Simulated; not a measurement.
# Au2USi2, a composed functional: a self-consistent calculation at fixed positions

Program: an electronic-structure code (development build), plane waves with its own PAW datasets. The cell is a known structure type with other elements put in, at an estimated volume. It was generated, and needn't be a real material.

## Input

Lengths are in Å, energies in eV and positions fractional. Keys for the starting density, mixing and convergence are left out.

```yaml
crystal:
  lattice:
    - [0.0, 4.1931192, 0.0]
    - [4.1931192, 0.0, 0.0]
    - [2.0965601, 2.0965601, -5.23355698]
  atoms:
    - { symbol: Au, position: [0.75, 0.25, 0.5] }
    - { symbol: Au, position: [0.25, 0.75, 0.5] }
    - { symbol: U, position: [0.0, 0.0, 0.0], spin: 1.4 }
    - { symbol: Si, position: [0.383, 0.383, 0.234] }
    - { symbol: Si, position: [0.617, 0.617, 0.766] }
  symmetry: { detect: false, time_reversal: true }
kpoints:
  mp_grid: { grid: [3, 3, 2], shift: [0, 0, 0] }
magnetization:
  spin_polarized: true
scf:
  occupations: { method: gaussian, width: 0.0225 }
hamiltonian:
  pseudopotentials: { kind: paw }
  xc: { preset: r2scan0, exx: 0.362 }
basis:
  ecutwfc: 500
```

## Result

The hybrid ran on the mesh above. Its free energy and density were then corrected to a 5×5×4 mesh, by adding the change that an r2SCAN run showed between the two meshes.

- Free energy: -41690.3062 eV per cell, -8338.0612 eV per atom (its zero depends on the PAW datasets)
- Valence electrons: 60
- k-points at the start of the run: 10
- Spin: collinear
- Total spin moment of the cell: about 2.9 μB

Electrons near each atom are the smooth valence density's integral over a sphere (radii in Å: Au 1.40, U 1.40, Si 1.40). The spheres may overlap, only waves up to 11 Å⁻¹ are summed, and the values aren't ionic charges. The spin moments are the program's own, from other spheres that don't overlap.

| Atom | Electrons | Spin moment, μB |
|---|---|---|
| Au 1 | 18.18 | -0.01 |
| Au 2 | 18.18 | -0.01 |
| U 3 | 10.86 | 2.77 |
| Si 4 | 3.63 | -0.03 |
| Si 5 | 3.63 | -0.03 |

Long-wave Fourier components of the smooth valence density, as the integral over the cell of the density times exp(-iG·r), in electrons:

| h k l | d, Å | Re | Im |
|---|---|---|---|
| 0 0 1 | 5.234 | -21.5 | 0.00 |
| 0 1 1 | 3.892 | 5.02 | 0.00 |
| 1 0 1 | 3.892 | 5.02 | 0.00 |
| 0 1 0 | 3.892 | 5.01 | 0.00 |
| 1 0 0 | 3.892 | 5.02 | 0.00 |
| 1 -1 0 | 2.965 | -15.9 | 0.00 |
| 1 1 1 | 2.965 | -15.9 | 0.00 |
| 0 1 2 | 2.682 | 5.38 | 0.00 |
| 1 0 2 | 2.682 | 5.37 | 0.00 |
| 0 1 -1 | 2.682 | 5.35 | 0.00 |
| 1 0 -1 | 2.682 | 5.37 | 0.00 |
| 0 0 2 | 2.617 | 23.5 | 0.00 |
| 1 1 2 | 2.580 | 24.5 | 0.00 |
| 1 -1 1 | 2.580 | 24.5 | 0.00 |

This state isn't known to be the ground state. The atoms' spin moments are those before the correction to the finer mesh. An open f shell has many self-consistent states, and a run often ends in a higher one.
